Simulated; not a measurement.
# Al2LaPt3, PBE: a self-consistent calculation at fixed positions

Program: an electronic-structure code (development build), plane waves with its own PAW datasets. The cell is a known structure type with other elements put in, at an estimated volume. It was generated, and needn't be a real material.

## Input

Lengths are in Å, energies in eV and positions fractional. Keys for the starting density, mixing and convergence are left out.

```yaml
crystal:
  lattice:
    - [2.699789, 4.67617, 0.0]
    - [-2.699789, 4.67617, 0.0]
    - [0.0, 0.0, 4.386611]
  atoms:
    - { symbol: Al, position: [0.3333, 0.3334, 0.0] }
    - { symbol: Al, position: [0.6666, 0.6667, 0.0] }
    - { symbol: La, position: [0.0, 0.0, 0.0] }
    - { symbol: Pt, position: [0.5, 0.5, 0.5] }
    - { symbol: Pt, position: [0.5, 0.0, 0.5] }
    - { symbol: Pt, position: [0.0, 0.5, 0.5] }
kpoints:
  mp_grid: { grid: [4, 4, 4], shift: [0.0, 0.0, 0.0] }
magnetization:
  spin_polarized: false
scf:
  occupations: { method: fermi_dirac }
  lower_state_search: "off"
hamiltonian:
  pseudopotentials: { kind: paw }
  xc: pbe
basis:
  ecutwfc: 420
```

## Result

- Free energy: -44899.9604 eV per cell, -7483.3267 eV per atom (its zero depends on the PAW datasets)
- Energy extrapolated to zero smearing: -44899.9170 eV per cell
- Valence electrons: 71
- k-points at the start of the run: 21
- Spin: not polarised

Electrons near each atom are the smooth valence density's integral over a sphere (radii in Å: Al 1.40, La 1.40, Pt 1.40). The spheres may overlap, only waves up to 11 Å⁻¹ are summed, and the values aren't ionic charges.

| Atom | Electrons |
|---|---|
| Al 1 | 2.30 |
| Al 2 | 2.30 |
| La 3 | 8.22 |
| Pt 4 | 17.12 |
| Pt 5 | 17.12 |
| Pt 6 | 17.12 |

Long-wave Fourier components of the smooth valence density, as its integral over the cell times exp(-iG·r), in electrons:

| h k l | d, Å | Re | Im |
|---|---|---|---|
| 0 1 0 | 4.676 | -9.10 | 0.00 |
| 1 0 0 | 4.676 | -9.10 | 0.00 |
| 1 1 0 | 4.676 | -9.10 | 0.00 |
| 0 0 1 | 4.387 | -32.9 | 0.00 |
| 0 1 1 | 3.199 | 15.2 | 0.00 |
| 0 1 -1 | 3.199 | 15.2 | 0.00 |
| 1 0 1 | 3.199 | 15.2 | 0.00 |
| 1 0 -1 | 3.199 | 15.2 | 0.00 |
| 1 1 1 | 3.199 | 15.2 | 0.00 |
| 1 1 -1 | 3.199 | 15.2 | 0.00 |
| 1 -1 0 | 2.700 | -6.08 | 0.00 |
| 1 2 0 | 2.700 | -6.08 | 0.00 |
| 2 1 0 | 2.700 | -6.08 | 0.00 |
| 0 2 0 | 2.338 | 26.7 | 0.00 |

This state isn't known to be the ground state.
